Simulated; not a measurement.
# CaI6, PBE: a self-consistent calculation at fixed positions

Program: an electronic-structure code (development build), plane waves with its own PAW datasets. The system is an isolated atom, molecule or cluster in a periodic box.

## Input

Lengths are in Å, energies in eV and positions fractional. Keys for the starting density, mixing and convergence are left out.

```yaml
crystal:
  lattice:
    - [16.034474, 0.0, 0.0]
    - [0.0, 16.034474, 0.0]
    - [0.0, 0.0, 16.034474]
  atoms:
    - { symbol: Ca, position: [0.5, 0.5, 0.5] }
    - { symbol: I, position: [0.692784667, 0.5, 0.5] }
    - { symbol: I, position: [0.5, 0.692784667, 0.5] }
    - { symbol: I, position: [0.307215333, 0.5, 0.5] }
    - { symbol: I, position: [0.5, 0.307215333, 0.5] }
    - { symbol: I, position: [0.5, 0.5, 0.692784667] }
    - { symbol: I, position: [0.5, 0.5, 0.307215333] }
kpoints:
  mp_grid: { grid: [1, 1, 1], shift: [0.0, 0.0, 0.0] }
magnetization:
  spin_polarized: false
scf:
  occupations: { method: fermi_dirac }
  lower_state_search: "off"
hamiltonian:
  pseudopotentials: { kind: paw }
  xc: pbe
basis:
  ecutwfc: 420
```

## Result

- Free energy: -46895.2974 eV per cell, -6699.3282 eV per atom (its zero depends on the PAW datasets)
- Energy extrapolated to zero smearing: -46894.9062 eV per cell
- Valence electrons: 112
- k-points at the start of the run: 1
- Spin: not polarised

Electrons near each atom are the smooth valence density's integral over a sphere (radii in Å: Ca 1.40, I 1.40). The spheres may overlap, only waves up to 11 Å⁻¹ are summed, and the values aren't ionic charges.

| Atom | Electrons |
|---|---|
| Ca 1 | 8.41 |
| I 2 | 14.96 |
| I 3 | 14.96 |
| I 4 | 14.96 |
| I 5 | 14.96 |
| I 6 | 14.96 |
| I 7 | 14.96 |

Long-wave Fourier components of the smooth valence density, as its integral over the cell times exp(-iG·r), in electrons:

| h k l | d, Å | Re | Im |
|---|---|---|---|
| 0 0 1 | 16.035 | -87.8 | 0.00 |
| 0 1 0 | 16.035 | -87.8 | 0.00 |
| 1 0 0 | 16.035 | -87.8 | 0.00 |
| 0 1 1 | 11.338 | 64.8 | 0.00 |
| 0 1 -1 | 11.338 | 64.8 | 0.00 |
| 1 0 1 | 11.338 | 64.8 | 0.00 |
| 1 0 -1 | 11.338 | 64.8 | 0.00 |
| 1 1 0 | 11.338 | 64.8 | 0.00 |
| 1 -1 0 | 11.338 | 64.8 | 0.00 |
| 1 1 1 | 9.258 | -42.7 | 0.00 |
| 1 1 -1 | 9.258 | -42.7 | 0.00 |
| 1 -1 1 | 9.258 | -42.7 | 0.00 |
| 1 -1 -1 | 9.258 | -42.7 | 0.00 |
| 0 0 2 | 8.017 | 47.7 | 0.00 |

This state isn't known to be the ground state.
